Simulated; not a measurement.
# Ge2S2Os3, r2SCAN0: a self-consistent calculation at fixed positions

Program: an electronic-structure code (development build), plane waves with its own PAW datasets. The cell is a known structure type with other elements put in, then strained and with its atoms displaced. It was generated, and needn't be a real material.

## Input

Lengths are in Å, energies in eV and positions fractional. Keys for the starting density, mixing and convergence are left out.

```yaml
crystal:
  lattice:
    - [5.364586, 0.099106, -0.178457]
    - [2.71338, 4.772787, -0.093727]
    - [2.508425, 1.595488, 4.381674]
  atoms:
    - { symbol: Ge, position: [0.487717, 0.48175, 0.514808] }
    - { symbol: S, position: [0.282929, 0.150464, 0.228635] }
    - { symbol: S, position: [0.761635, 0.766059, 0.778332] }
    - { symbol: Ge, position: [0.015006, 0.998351, 0.979792] }
    - { symbol: Os, position: [0.991354, 0.510773, 0.497211] }
    - { symbol: Os, position: [0.450403, 0.98611, 0.55899] }
    - { symbol: Os, position: [0.490113, 0.474679, 0.014282] }
kpoints:
  mp_grid: { grid: [2, 2, 2], shift: [0, 0, 0] }
magnetization:
  spin_polarized: false
scf:
  occupations: { method: cold, width: 0.0742 }
hamiltonian:
  pseudopotentials: { kind: paw }
  xc: r2scan0
basis:
  ecutwfc: 500
```

## Result

The hybrid ran on the mesh above. Its free energy and density were then corrected to a 4×4×4 mesh, by adding the change that an r2SCAN run showed between the two meshes.

- Free energy: -44591.4096 eV per cell, -6370.2014 eV per atom (its zero depends on the PAW datasets)
- Valence electrons: 88
- k-points at the start of the run: 8
- Spin: not polarised

Electrons near each atom are the smooth valence density's integral over a sphere (radii in Å: Ge 1.40, S 1.32, Os 1.40). The spheres may overlap, only waves up to 11 Å⁻¹ are summed, and the values aren't ionic charges.

| Atom | Electrons |
|---|---|
| Ge 1 | 12.93 |
| S 2 | 6.41 |
| S 3 | 6.55 |
| Ge 4 | 12.99 |
| Os 5 | 15.36 |
| Os 6 | 16.13 |
| Os 7 | 15.42 |

Long-wave Fourier components of the smooth valence density, as its integral over the cell times exp(-iG·r), in electrons:

| h k l | d, Å | Re | Im |
|---|---|---|---|
| 0 0 1 | 4.464 | -10.2 | 5.67 |
| 0 1 0 | 4.461 | -9.27 | -0.47 |
| 1 0 0 | 4.441 | -12.1 | -5.75 |
| 1 1 1 | 4.348 | 32.6 | 0.96 |
| 1 1 0 | 3.980 | 3.92 | -1.45 |
| 0 1 1 | 3.848 | 4.85 | 2.03 |
| 1 0 1 | 3.692 | 3.79 | 0.14 |
| 1 0 -1 | 2.791 | 12.1 | 2.79 |
| 1 2 1 | 2.743 | 12.9 | 2.63 |
| 0 1 -1 | 2.739 | 14.7 | -4.46 |
| 1 -1 0 | 2.685 | 13.4 | -6.49 |
| 2 1 1 | 2.676 | 14.2 | -2.89 |
| 1 1 2 | 2.644 | 13.4 | 4.71 |
| 1 1 -1 | 2.399 | 19.1 | 2.80 |

This state isn't known to be the ground state.
